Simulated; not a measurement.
# Pt6Sc2, PBE: a self-consistent calculation at fixed positions

Program: an electronic-structure code (development build), plane waves with its own PAW datasets. The cell is a known structure type with other elements put in, then strained and with its atoms displaced. It was generated, and needn't be a real material.

## Input

Lengths are in Å, energies in eV and positions fractional. Keys for the starting density, mixing and convergence are left out.

```yaml
crystal:
  lattice:
    - [-0.012306, -0.055215, 6.163868]
    - [4.923767, -3.478251, 3.103507]
    - [4.994284, 3.560456, -3.123325]
  atoms:
    - { symbol: Pt, position: [0.489594, 0.996906, 0.497815] }
    - { symbol: Pt, position: [0.992976, 0.001547, 0.495734] }
    - { symbol: Pt, position: [0.491372, 0.513906, 0.987357] }
    - { symbol: Pt, position: [0.005143, 0.488573, 0.001898] }
    - { symbol: Sc, position: [0.493998, 0.004509, 0.005095] }
    - { symbol: Pt, position: [0.512603, 0.488188, 0.511125] }
    - { symbol: Pt, position: [0.006105, 0.508213, 0.51201] }
    - { symbol: Sc, position: [0.016792, 0.006392, 0.023372] }
kpoints:
  mp_grid: { grid: [4, 3, 3], shift: [0.0, 0.5, 0.5] }
magnetization:
  spin_polarized: false
scf:
  occupations: { method: fermi_dirac }
  lower_state_search: "off"
hamiltonian:
  pseudopotentials: { kind: paw }
  xc: pbe
basis:
  ecutwfc: 420
```

## Result

- Free energy: -79403.7687 eV per cell, -9925.4711 eV per atom (its zero depends on the PAW datasets)
- Energy extrapolated to zero smearing: -79403.5728 eV per cell
- Valence electrons: 130
- k-points at the start of the run: 19
- Spin: not polarised

Electrons near each atom are the smooth valence density's integral over a sphere (radii in Å: Pt 1.40, Sc 1.40). The spheres may overlap, only waves up to 11 Å⁻¹ are summed, and the values aren't ionic charges.

| Atom | Electrons |
|---|---|
| Pt 1 | 16.50 |
| Pt 2 | 16.50 |
| Pt 3 | 16.50 |
| Pt 4 | 16.51 |
| Sc 5 | 9.17 |
| Pt 6 | 16.44 |
| Pt 7 | 16.44 |
| Sc 8 | 9.18 |

Long-wave Fourier components of the smooth valence density, as its integral over the cell times exp(-iG·r), in electrons:

| h k l | d, Å | Re | Im |
|---|---|---|---|
| 0 0 1 | 5.754 | -13.2 | 1.03 |
| 0 1 0 | 5.665 | -13.0 | -0.60 |
| 1 0 -1 | 5.243 | 0.01 | -0.37 |
| 1 1 0 | 5.226 | 0.02 | -1.96 |
| 0 1 1 | 4.958 | -13.0 | -5.48 |
| 1 1 -1 | 4.662 | -0.07 | -2.96 |
| 1 0 0 | 4.580 | 0.02 | -2.16 |
| 0 1 -1 | 3.491 | -10.5 | 4.24 |
| 1 0 -2 | 3.420 | -0.07 | 1.77 |
| 1 1 1 | 3.378 | -0.47 | -2.26 |
| 1 2 0 | 3.373 | -0.13 | -1.84 |
| 1 -1 -1 | 3.351 | 0.03 | 3.86 |
| 2 1 -1 | 3.082 | -9.55 | -2.56 |
| 0 1 2 | 3.007 | -9.34 | -0.07 |

This state isn't known to be the ground state.
